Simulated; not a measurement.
# Co2F4, revPBE: a self-consistent calculation at fixed positions

Program: an electronic-structure code (development build), plane waves with its own PAW datasets. The cell is a known structure type with other elements put in, then strained and with its atoms displaced. It was generated, and needn't be a real material.

## Input

Lengths are in Å, energies in eV and positions fractional. Keys for the starting density, mixing and convergence are left out.

```yaml
crystal:
  lattice:
    - [4.647004, 0.184275, -0.003792]
    - [0.184275, 4.598977, -0.069906]
    - [-0.002515, -0.046362, 3.121738]
  atoms:
    - { symbol: Co, position: [0.005243, 0.004429, 0.971859], spin: 3, spin_axis: [0.44653, 0.00444, 0.89476] }
    - { symbol: Co, position: [0.49922, 0.49775, 0.51179], spin: 3, spin_axis: [0.44719, 0.03097, -0.8939] }
    - { symbol: F, position: [0.251584, 0.343546, 0.015551] }
    - { symbol: F, position: [0.188717, 0.789201, 0.51837] }
    - { symbol: F, position: [0.692805, 0.700099, 0.981018] }
    - { symbol: F, position: [0.815503, 0.198699, 0.519401] }
kpoints:
  mp_grid: { grid: [4, 4, 6], shift: [0.0, 0.5, 0.0] }
magnetization:
  noncollinear: true
  spin_orbit: false
scf:
  occupations: { method: fermi_dirac }
hamiltonian:
  pseudopotentials: { kind: paw }
  xc: revpbe
basis:
  ecutwfc: 420
```

## Result

- Free energy: -13497.3247 eV per cell, -2249.5541 eV per atom (its zero depends on the PAW datasets)
- Energy extrapolated to zero smearing: -13497.2998 eV per cell
- Valence electrons: 62
- k-points at the start of the run: 48
- Spin: spinor wavefunctions
- Total spin moment of the cell: about (0.0, 0.0, 0.0) μB

Electrons near each atom are the smooth valence density's integral over a sphere (radii in Å: Co 1.39, F 0.96). The spheres may overlap, only waves up to 11 Å⁻¹ are summed, and the values aren't ionic charges. The spin moments are the program's own, under a smooth weight round each atom that overlaps its neighbours', so an atom can show some of a neighbour's spin and they needn't add up to the total.

| Atom | Electrons | Spin moment (x, y, z), μB |
|---|---|---|
| Co 1 | 16.81 | 0.00, -0.04, 2.51 |
| Co 2 | 16.71 | 0.00, 0.04, -2.52 |
| F 3 | 6.75 | 0.00, 0.00, -0.05 |
| F 4 | 6.80 | 0.00, 0.00, 0.08 |
| F 5 | 6.74 | 0.00, 0.00, -0.12 |
| F 6 | 6.80 | 0.00, 0.00, 0.11 |

Long-wave Fourier components of the smooth valence density, as the integral over the cell of the density times exp(-iG·r), in electrons:

| h k l | d, Å | Re | Im |
|---|---|---|---|
| 1 0 0 | 4.636 | 2.64 | -1.02 |
| 0 1 0 | 4.587 | -1.97 | 0.29 |
| 1 1 0 | 3.398 | 28.4 | -0.63 |
| 1 -1 0 | 3.138 | 27.0 | 3.59 |
| 0 0 1 | 3.121 | -0.12 | 4.62 |
| 0 1 -1 | 2.617 | 16.7 | -1.29 |
| 1 0 1 | 2.589 | 16.1 | 0.84 |
| 1 0 -1 | 2.589 | 18.1 | -2.02 |
| 0 1 1 | 2.545 | 14.7 | 1.89 |
| 1 1 -1 | 2.324 | -17.3 | -5.09 |
| 2 0 0 | 2.318 | 7.04 | -3.38 |
| 0 2 0 | 2.293 | 8.30 | 0.66 |
| 1 1 1 | 2.274 | -15.7 | 2.35 |
| 1 -1 1 | 2.236 | 15.0 | 4.28 |

This state isn't known to be the ground state.
